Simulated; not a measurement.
# Cl8Pa2, r2SCAN: a self-consistent calculation at fixed positions

Program: an electronic-structure code (development build), plane waves with its own PAW datasets. The cell is a known structure type with other elements put in, then strained and with its atoms displaced. It was generated, and needn't be a real material.

## Input

Lengths are in Å, energies in eV and positions fractional. Keys for the starting density, mixing and convergence are left out.

```yaml
crystal:
  lattice:
    - [-4.361404, 4.326384, 3.937044]
    - [4.286672, -4.270864, 3.792599]
    - [4.277512, 4.186971, -3.875473]
  atoms:
    - { symbol: Cl, position: [0.400887, 0.841167, 0.577973] }
    - { symbol: Cl, position: [0.817953, 0.767187, 0.450426] }
    - { symbol: Cl, position: [0.731515, 0.783988, 0.93377] }
    - { symbol: Cl, position: [0.802282, 0.356944, 0.032482] }
    - { symbol: Cl, position: [0.607427, 0.209568, 0.430514] }
    - { symbol: Cl, position: [0.194263, 0.639227, 0.962275] }
    - { symbol: Cl, position: [0.258841, 0.235431, 0.022861] }
    - { symbol: Cl, position: [0.185769, 0.251109, 0.533413] }
    - { symbol: Pa, position: [0.13305, 0.886172, 0.282738] }
    - { symbol: Pa, position: [0.89766, 0.164561, 0.753664] }
kpoints:
  mp_grid: { grid: [3, 3, 3], shift: [0.0, 0.5, 0.5] }
magnetization:
  spin_polarized: false
scf:
  occupations: { method: fermi_dirac }
  lower_state_search: "off"
hamiltonian:
  pseudopotentials: { kind: paw }
  xc: r2scan
basis:
  ecutwfc: 500
```

## Result

- Free energy: -36003.9345 eV per cell, -3600.3935 eV per atom (its zero depends on the PAW datasets)
- Energy extrapolated to zero smearing: -36003.6961 eV per cell
- Valence electrons: 82
- k-points at the start of the run: 14
- Spin: not polarised

Electrons near each atom are the smooth valence density's integral over a sphere (radii in Å: Cl 1.28, Pa 1.40). The spheres may overlap, only waves up to 11 Å⁻¹ are summed, and the values aren't ionic charges.

| Atom | Electrons |
|---|---|
| Cl 1 | 6.29 |
| Cl 2 | 6.26 |
| Cl 3 | 6.20 |
| Cl 4 | 6.30 |
| Cl 5 | 6.25 |
| Cl 6 | 6.29 |
| Cl 7 | 6.29 |
| Cl 8 | 6.32 |
| Pa 9 | 9.60 |
| Pa 10 | 9.65 |

Long-wave Fourier components of the smooth valence density, as its integral over the cell times exp(-iG·r), in electrons:

| h k l | d, Å | Re | Im |
|---|---|---|---|
| 1 -1 0 | 6.096 | 0.35 | 0.16 |
| 0 0 1 | 5.978 | -0.81 | 1.67 |
| 1 0 -1 | 5.792 | 12.8 | 0.42 |
| 1 0 0 | 5.762 | 11.9 | -1.02 |
| 0 1 0 | 5.683 | 11.3 | -2.79 |
| 0 1 -1 | 5.682 | -18.5 | 0.10 |
| 1 -1 -1 | 4.281 | 17.6 | 4.05 |
| 1 -1 1 | 4.256 | -20.0 | 2.39 |
| 1 1 -1 | 3.864 | -4.28 | 2.03 |
| 2 -1 -1 | 3.482 | -3.67 | -0.07 |
| 2 -1 0 | 3.469 | 3.46 | 1.10 |
| 1 0 -2 | 3.421 | -0.26 | -3.00 |
| 1 -2 0 | 3.417 | -0.49 | -1.72 |
| 1 -2 1 | 3.411 | 0.97 | -0.27 |

This state isn't known to be the ground state.
